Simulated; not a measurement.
# Se4Rb2Pd3, a composed functional: a self-consistent calculation at fixed positions

Program: an electronic-structure code (development build), plane waves with its own PAW datasets. The cell is a known structure type with other elements put in, at an estimated volume. It was generated, and needn't be a real material.

## Input

Lengths are in Å, energies in eV and positions fractional. Keys for the starting density, mixing and convergence are left out.

```yaml
crystal:
  lattice:
    - [3.15190785, 0.0, 5.33383658]
    - [3.15316375, -7.04499746, 0.0]
    - [3.15442064, 0.0, -5.33383658]
  atoms:
    - { symbol: Se, position: [0.557, 0.214, 0.22] }
    - { symbol: Se, position: [0.229, 0.214, 0.566] }
    - { symbol: Se, position: [0.443, 0.786, 0.78] }
    - { symbol: Se, position: [0.771, 0.786, 0.434] }
    - { symbol: Rb, position: [0.163, 0.674, 0.163] }
    - { symbol: Rb, position: [0.837, 0.326, 0.837] }
    - { symbol: Pd, position: [0.5, 0.0, 0.5] }
    - { symbol: Pd, position: [0.0, 0.0, 0.5] }
    - { symbol: Pd, position: [0.5, 0.0, 0.0] }
kpoints:
  mp_grid: { grid: [4, 3, 4], shift: [0.0, 0.0, 0.0] }
magnetization:
  spin_polarized: false
scf:
  occupations: { method: fermi_dirac }
  lower_state_search: "off"
hamiltonian:
  pseudopotentials: { kind: paw }
  xc: { exchange: r2scan, correlation: pbesol }
basis:
  ecutwfc: 500
```

## Result

- Free energy: -49493.9576 eV per cell, -5499.3286 eV per atom (its zero depends on the PAW datasets)
- Energy extrapolated to zero smearing: -49493.9575 eV per cell
- Valence electrons: 136
- k-points at the start of the run: 26
- Spin: not polarised

Electrons near each atom are the smooth valence density's integral over a sphere (radii in Å: Se 1.40, Rb 1.40, Pd 1.40). The spheres may overlap, only waves up to 11 Å⁻¹ are summed, and the values aren't ionic charges.

| Atom | Electrons |
|---|---|
| Se 1 | 15.43 |
| Se 2 | 15.43 |
| Se 3 | 15.43 |
| Se 4 | 15.43 |
| Rb 5 | 7.46 |
| Rb 6 | 7.46 |
| Pd 7 | 17.74 |
| Pd 8 | 17.66 |
| Pd 9 | 17.76 |

Long-wave Fourier components of the smooth valence density, as the integral over the cell of the density times exp(-iG·r), in electrons:

| h k l | d, Å | Re | Im |
|---|---|---|---|
| 0 1 0 | 7.045 | 55.9 | 0.00 |
| 1 0 -1 | 5.334 | -31.4 | 0.00 |
| 0 0 1 | 5.066 | -28.6 | 0.00 |
| 0 1 1 | 5.066 | -28.6 | 0.00 |
| 1 0 0 | 5.065 | -30.7 | 0.00 |
| 1 1 0 | 5.065 | -30.7 | 0.00 |
| 1 1 -1 | 4.253 | -25.5 | 0.00 |
| 1 -1 -1 | 4.253 | -25.5 | 0.00 |
| 0 1 -1 | 3.552 | -13.3 | 0.00 |
| 0 2 1 | 3.552 | -13.3 | 0.00 |
| 1 -1 0 | 3.552 | -12.3 | 0.00 |
| 1 2 0 | 3.552 | -12.3 | 0.00 |
| 0 2 0 | 3.522 | -9.87 | 0.00 |
| 1 1 1 | 3.153 | 41.6 | 0.00 |

This state isn't known to be the ground state.
